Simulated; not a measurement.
# Rh3SmB, PBE: a self-consistent calculation at fixed positions

Program: an electronic-structure code (development build), plane waves with its own PAW datasets. The cell is a known structure type with other elements put in, then strained and with its atoms displaced. It was generated, and needn't be a real material.

## Input

Lengths are in Å, energies in eV and positions fractional. Keys for the starting density, mixing and convergence are left out.

```yaml
crystal:
  lattice:
    - [4.097438, -0.014388, 0.033107]
    - [-0.014388, 4.179989, 0.038955]
    - [0.033107, 0.038955, 4.122484]
  atoms:
    - { symbol: Rh, position: [0.987194, 0.512399, 0.491143] }
    - { symbol: Rh, position: [0.504996, 0.005589, 0.484888] }
    - { symbol: Rh, position: [0.512399, 0.497438, 0.013908] }
    - { symbol: Sm, position: [0.99205, 0.995472, 0.006944] }
    - { symbol: B, position: [0.513056, 0.506585, 0.509195] }
kpoints:
  mp_grid: { grid: [5, 4, 5], shift: [0.0, 0.5, 0.5] }
magnetization:
  spin_polarized: false
scf:
  occupations: { method: fermi_dirac }
  lower_state_search: "off"
hamiltonian:
  pseudopotentials: { kind: paw }
  xc: pbe
basis:
  ecutwfc: 420
```

## Result

- Free energy: -27607.6336 eV per cell, -5521.5267 eV per atom (its zero depends on the PAW datasets)
- Energy extrapolated to zero smearing: -27607.1968 eV per cell
- Valence electrons: 70
- k-points at the start of the run: 50
- Spin: not polarised

Electrons near each atom are the smooth valence density's integral over a sphere (radii in Å: Rh 1.40, Sm 1.40, B 1.15). The spheres may overlap, only waves up to 11 Å⁻¹ are summed, and the values aren't ionic charges.

| Atom | Electrons |
|---|---|
| Rh 1 | 16.63 |
| Rh 2 | 16.56 |
| Rh 3 | 16.60 |
| Sm 4 | 13.92 |
| B 5 | 3.61 |

Long-wave Fourier components of the smooth valence density, as its integral over the cell times exp(-iG·r), in electrons:

| h k l | d, Å | Re | Im |
|---|---|---|---|
| 0 1 0 | 4.179 | -3.93 | 0.76 |
| 0 0 1 | 4.122 | -3.92 | -3.52 |
| 1 0 0 | 4.097 | -3.95 | 3.24 |
| 0 1 1 | 2.963 | -0.72 | -0.39 |
| 1 -1 0 | 2.936 | -0.69 | -2.58 |
| 1 0 1 | 2.929 | -0.56 | 0.82 |
| 1 1 0 | 2.915 | -0.83 | 0.51 |
| 0 1 -1 | 2.907 | -0.77 | -0.48 |
| 1 0 -1 | 2.882 | -0.92 | -0.93 |
| 1 1 1 | 2.408 | 31.4 | -0.12 |
| 1 -1 -1 | 2.393 | 31.2 | 0.49 |
| 1 -1 1 | 2.390 | 30.8 | 1.07 |
| 1 1 -1 | 2.353 | 30.4 | -0.70 |
| 0 2 0 | 2.090 | 27.2 | -1.12 |

This state isn't known to be the ground state.
